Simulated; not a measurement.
# Cl5Ga2, PBEsol: a self-consistent calculation at fixed positions

Program: an electronic-structure code (development build), plane waves with its own PAW datasets. The cell is a crystal's, with a point defect. It was generated, and needn't be a real material.

## Input

Lengths are in Å, energies in eV and positions fractional. Keys for the starting density, mixing and convergence are left out.

```yaml
crystal:
  lattice:
    - [-0.009864, 7.047972, -0.023223]
    - [6.099002, -3.532582, 0.014415]
    - [-1.906054, 3.546061, -5.836023]
  atoms:
    - { symbol: Cl, position: [0.744678, 0.006064, 0.99916] }
    - { symbol: Cl, position: [0.267632, 0.002851, 0.990312] }
    - { symbol: Cl, position: [0.690938, 0.821603, 0.438385] }
    - { symbol: Cl, position: [0.178717, 0.54868, 0.186858] }
    - { symbol: Cl, position: [0.811854, 0.443531, 0.803878] }
    - { symbol: Ga, position: [0.339647, 0.90642, 0.226545] }
    - { symbol: Ga, position: [0.662672, 0.085984, 0.768405] }
kpoints:
  mp_grid: { grid: [3, 3, 3], shift: [0.5, 0.5, 0.0] }
magnetization:
  spin_polarized: false
scf:
  occupations: { method: fermi_dirac }
  lower_state_search: "off"
hamiltonian:
  pseudopotentials: { kind: paw }
  xc: pbesol
total_charge: 2
basis:
  ecutwfc: 420
```

## Result

- Free energy: -12795.4262 eV per cell, -1827.9180 eV per atom (its zero depends on the PAW datasets)
- Energy extrapolated to zero smearing: -12795.2856 eV per cell
- Valence electrons: 59
- k-points at the start of the run: 14
- Spin: not polarised

Electrons near each atom are the smooth valence density's integral over a sphere (radii in Å: Cl 1.28, Ga 1.40). The spheres may overlap, only waves up to 11 Å⁻¹ are summed, and the values aren't ionic charges.

| Atom | Electrons |
|---|---|
| Cl 1 | 6.06 |
| Cl 2 | 6.06 |
| Cl 3 | 6.03 |
| Cl 4 | 6.02 |
| Cl 5 | 6.02 |
| Ga 6 | 11.76 |
| Ga 7 | 12.28 |

Long-wave Fourier components of the smooth valence density, as its integral over the cell times exp(-iG·r), in electrons:

| h k l | d, Å | Re | Im |
|---|---|---|---|
| 0 0 1 | 5.823 | 13.3 | -1.51 |
| 0 1 0 | 5.792 | 21.8 | 5.10 |
| 1 -1 1 | 5.757 | -10.1 | -5.17 |
| 1 0 0 | 5.724 | -10.2 | 5.74 |
| 1 0 1 | 5.037 | -24.3 | -4.76 |
| 1 -1 0 | 5.018 | -24.2 | 4.73 |
| 0 1 -1 | 4.947 | -9.10 | -4.35 |
| 0 1 1 | 3.587 | 20.5 | -3.69 |
| 1 -1 2 | 3.544 | 22.3 | 4.72 |
| 2 -1 1 | 3.524 | 23.3 | 0.25 |
| 1 -2 1 | 3.524 | -5.84 | -0.60 |
| 1 0 -1 | 3.522 | 22.0 | -4.45 |
| 1 1 0 | 3.515 | -5.02 | 0.58 |
| 1 0 2 | 3.053 | -4.59 | 1.26 |

This state isn't known to be the ground state.
